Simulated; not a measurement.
# Be4Mg2N4, PBE: a self-consistent calculation at fixed positions

Program: an electronic-structure code (development build), plane waves with its own PAW datasets. The cell is a crystal's, with a point defect. It was generated, and needn't be a real material. It carries a charge of -1 e.

## Input

Lengths are in Å, energies in eV and positions fractional. Keys for the starting density, mixing and convergence are left out.

```yaml
crystal:
  lattice:
    - [4.5537, 2.621718, 0.050188]
    - [-1.488489, 2.570777, 0.033777]
    - [0.014127, 0.075304, 5.201323]
  atoms:
    - { symbol: Be, position: [0.990103, 0.97659, 0.011611] }
    - { symbol: Mg, position: [0.537326, 0.485415, 0.007297] }
    - { symbol: "N", position: [0.161075, 0.549699, 0.294864] }
    - { symbol: "N", position: [0.674647, 0.940181, 0.270457] }
    - { symbol: "N", position: [0.36515, 0.019137, 0.718962] }
    - { symbol: "N", position: [0.8452, 0.51689, 0.721105] }
    - { symbol: Be, position: [0.155373, 0.522128, 0.616085] }
    - { symbol: Be, position: [0.678969, 0.010408, 0.603015] }
    - { symbol: Be, position: [0.358657, 0.027906, 0.372996] }
    - { symbol: Mg, position: [0.858559, 0.494831, 0.381212] }
kpoints:
  mp_grid: { grid: [4, 6, 4], shift: [0.5, 0.0, 0.5] }
magnetization:
  spin_polarized: false
scf:
  occupations: { method: fermi_dirac }
  lower_state_search: "off"
hamiltonian:
  pseudopotentials: { kind: paw }
  xc: pbe
total_charge: -1
basis:
  ecutwfc: 420
```

## Result

- Free energy: -5744.9423 eV per cell, -574.4942 eV per atom (its zero depends on the PAW datasets)
- Energy extrapolated to zero smearing: -5744.8994 eV per cell
- Valence electrons: 49
- k-points at the start of the run: 48
- Spin: not polarised

Electrons near each atom are the smooth valence density's integral over a sphere (radii in Å: Be 1.31, Mg 1.40, N 1.02). The spheres may overlap, only waves up to 11 Å⁻¹ are summed, and the values aren't ionic charges.

| Atom | Electrons |
|---|---|
| Be 1 | 1.79 |
| Mg 2 | 9.61 |
| N 3 | 5.20 |
| N 4 | 5.26 |
| N 5 | 5.01 |
| N 6 | 5.16 |
| Be 7 | 3.57 |
| Be 8 | 3.68 |
| Be 9 | 3.34 |
| Mg 10 | 12.39 |

Long-wave Fourier components of the smooth valence density, as the integral over the cell of the density times exp(-iG·r), in electrons:

| h k l | d, Å | Re | Im |
|---|---|---|---|
| 1 0 0 | 5.254 | -2.41 | 8.43 |
| 0 0 1 | 5.200 | -2.99 | -5.59 |
| 1 0 1 | 3.732 | -6.58 | -4.99 |
| 1 0 -1 | 3.661 | -13.9 | 1.45 |
| 0 1 0 | 2.970 | -13.3 | 1.45 |
| 2 0 0 | 2.627 | -0.34 | 3.88 |
| 0 1 1 | 2.604 | 0.62 | 3.61 |
| 0 0 2 | 2.600 | -3.73 | 5.79 |
| 1 -1 0 | 2.589 | -4.34 | -7.03 |
| 1 1 0 | 2.582 | -5.22 | -5.13 |
| 0 1 -1 | 2.554 | -3.11 | -5.33 |
| 2 0 1 | 2.363 | 2.49 | -5.30 |
| 1 0 2 | 2.348 | -9.23 | 6.15 |
| 1 1 1 | 2.340 | 15.0 | 3.56 |

This state isn't known to be the ground state.
